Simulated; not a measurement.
# S2Nd2, LDA +U: a self-consistent calculation at fixed positions

Program: an electronic-structure code (development build), plane waves with its own PAW datasets. The cell is a known structure type with other elements put in, at an estimated volume. It was generated, and needn't be a real material.

## Input

Lengths are in Å, energies in eV and positions fractional. Keys for the starting density, mixing and convergence are left out.

```yaml
crystal:
  lattice:
    - [2.82426, 5.64852, 2.82426]
    - [2.82426, 0.0, 2.82426]
    - [-2.82426, 0.0, 2.82426]
  atoms:
    - { symbol: S, position: [0.0, 0.5, 0.5] }
    - { symbol: S, position: [0.5, 0.5, 0.0] }
    - { symbol: Nd, position: [0.0, 0.0, 0.0], spin: 3.0 }
    - { symbol: Nd, position: [0.5, 0.0, 0.5], spin: -3.0 }
kpoints:
  mp_grid: { grid: [3, 6, 5], shift: [0.0, 0.0, 0.5] }
magnetization:
  spin_polarized: true
scf:
  occupations: { method: fermi_dirac }
hamiltonian:
  pseudopotentials: { kind: paw }
  xc: lda
  hubbard:
    projectors: all-electron-ortho-atomic
    sites: [{ species: Nd, l: f, u_eff: 3.56 }]
    double_counting: amf
basis:
  ecutwfc: 420
```

## Result

- Free energy: -16040.5762 eV per cell, -4010.1440 eV per atom (its zero depends on the PAW datasets)
- Energy extrapolated to zero smearing: -16040.5193 eV per cell
- Valence electrons: 40
- k-points at the start of the run: 46 (the crystal's symmetry wasn't imposed)
- Spin: collinear
- Total spin moment of the cell: about 0.0 μB

Electrons near each atom are the smooth valence density's integral over a sphere (radii in Å: S 1.32, Nd 1.40). The spheres may overlap, only waves up to 11 Å⁻¹ are summed, and the values aren't ionic charges. The spin moments are the program's own, from other spheres that don't overlap.

| Atom | Electrons | Spin moment, μB |
|---|---|---|
| S 1 | 5.48 | 0.00 |
| S 2 | 5.48 | 0.00 |
| Nd 3 | 11.62 | 0.94 |
| Nd 4 | 11.62 | -0.94 |

Long-wave Fourier components of the smooth valence density, as its integral over the cell times exp(-iG·r), in electrons:

| h k l | d, Å | Re | Im |
|---|---|---|---|
| 0 1 0 | 3.261 | 8.43 | 0.00 |
| 1 0 1 | 3.261 | 8.44 | 0.00 |
| 1 0 -1 | 3.261 | 8.44 | 0.00 |
| 2 1 0 | 3.261 | 8.43 | 0.00 |
| 1 1 1 | 2.824 | 16.9 | 0.00 |
| 1 1 -1 | 2.824 | 16.9 | 0.00 |
| 2 0 0 | 2.824 | 16.9 | 0.00 |
| 2 2 0 | 1.997 | 7.90 | 0.00 |
| 0 0 2 | 1.997 | 7.93 | 0.00 |
| 1 -1 1 | 1.997 | 7.93 | 0.00 |
| 1 -1 -1 | 1.997 | 7.93 | 0.00 |
| 3 1 1 | 1.997 | 7.91 | 0.00 |
| 3 1 -1 | 1.997 | 7.91 | 0.00 |
| 0 1 2 | 1.703 | 3.41 | 0.00 |

A later search on this cell and these settings reached a lower state, so the state above isn't the ground state. An open f shell has many self-consistent states, and a run often ends in a higher one.
